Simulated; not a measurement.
# ScMn4Al8, PBE: a self-consistent calculation at fixed positions

Program: an electronic-structure code (development build), plane waves with its own PAW datasets. The cell is a slab in vacuum. It was generated, and needn't be a real material.

## Input

Lengths are in Å, energies in eV and positions fractional. Keys for the starting density, mixing and convergence are left out.

```yaml
crystal:
  lattice:
    - [6.714914, 0.0, 0.0]
    - [-1.009767, 6.611555, 0.0]
    - [0.0, 0.0, 13.178102]
  atoms:
    - { symbol: Sc, position: [0.236801, 0.746333, 0.309946] }
    - { symbol: Mn, position: [0.080148, 0.449216, 0.129738] }
    - { symbol: Mn, position: [0.570689, 0.914596, 0.117963] }
    - { symbol: Mn, position: [0.206793, 0.275201, 0.280463] }
    - { symbol: Mn, position: [0.700606, 0.794609, 0.282137] }
    - { symbol: Al, position: [0.927577, 0.708778, 0.125459] }
    - { symbol: Al, position: [0.252317, 0.738948, 0.020075] }
    - { symbol: Al, position: [0.286085, 0.124136, 0.11562] }
    - { symbol: Al, position: [0.897959, 0.051402, 0.174075] }
    - { symbol: Al, position: [0.576663, 0.157034, 0.279714] }
    - { symbol: Al, position: [0.693394, 0.279134, 0.054699] }
    - { symbol: Al, position: [0.941394, 0.42966, 0.271435] }
    - { symbol: Al, position: [0.440588, 0.533633, 0.156466] }
kpoints:
  mp_grid: { grid: [3, 3, 1], shift: [0.5, 0.5, 0.0] }
magnetization:
  spin_polarized: false
scf:
  occupations: { method: fermi_dirac }
  lower_state_search: "off"
hamiltonian:
  pseudopotentials: { kind: paw }
  xc: pbe
basis:
  ecutwfc: 420
```

## Result

- Free energy: -22020.2618 eV per cell, -1693.8663 eV per atom (its zero depends on the PAW datasets)
- Energy extrapolated to zero smearing: -22019.9387 eV per cell
- Valence electrons: 95
- k-points at the start of the run: 5
- Spin: not polarised

Electrons near each atom are the smooth valence density's integral over a sphere (radii in Å: Sc 1.40, Mn 1.40, Al 1.40). The spheres may overlap, only waves up to 11 Å⁻¹ are summed, and the values aren't ionic charges.

| Atom | Electrons |
|---|---|
| Sc 1 | 9.32 |
| Mn 2 | 15.03 |
| Mn 3 | 14.60 |
| Mn 4 | 14.53 |
| Mn 5 | 14.28 |
| Al 6 | 2.44 |
| Al 7 | 1.99 |
| Al 8 | 2.11 |
| Al 9 | 2.42 |
| Al 10 | 1.96 |
| Al 11 | 1.88 |
| Al 12 | 2.68 |
| Al 13 | 2.15 |

Long-wave Fourier components of the smooth valence density, as its integral over the cell times exp(-iG·r), in electrons:

| h k l | d, Å | Re | Im |
|---|---|---|---|
| 0 0 1 | 13.178 | 22.6 | -74.5 |
| 1 0 0 | 6.638 | 0.47 | -9.26 |
| 0 1 0 | 6.612 | -0.27 | 9.34 |
| 0 0 2 | 6.589 | -34.4 | -19.3 |
| 1 0 1 | 5.928 | -8.73 | 0.40 |
| 1 0 -1 | 5.928 | 6.84 | 3.16 |
| 0 1 1 | 5.910 | 6.64 | 0.15 |
| 0 1 -1 | 5.910 | -7.50 | -0.64 |
| 1 -1 0 | 5.084 | -4.91 | 30.6 |
| 1 -1 1 | 4.743 | 12.0 | 8.87 |
| 1 -1 -1 | 4.743 | -37.8 | 12.4 |
| 1 0 2 | 4.676 | 1.62 | 5.28 |
| 1 0 -2 | 4.676 | -6.82 | 5.31 |
| 0 1 2 | 4.667 | -2.15 | -1.53 |

This state isn't known to be the ground state.
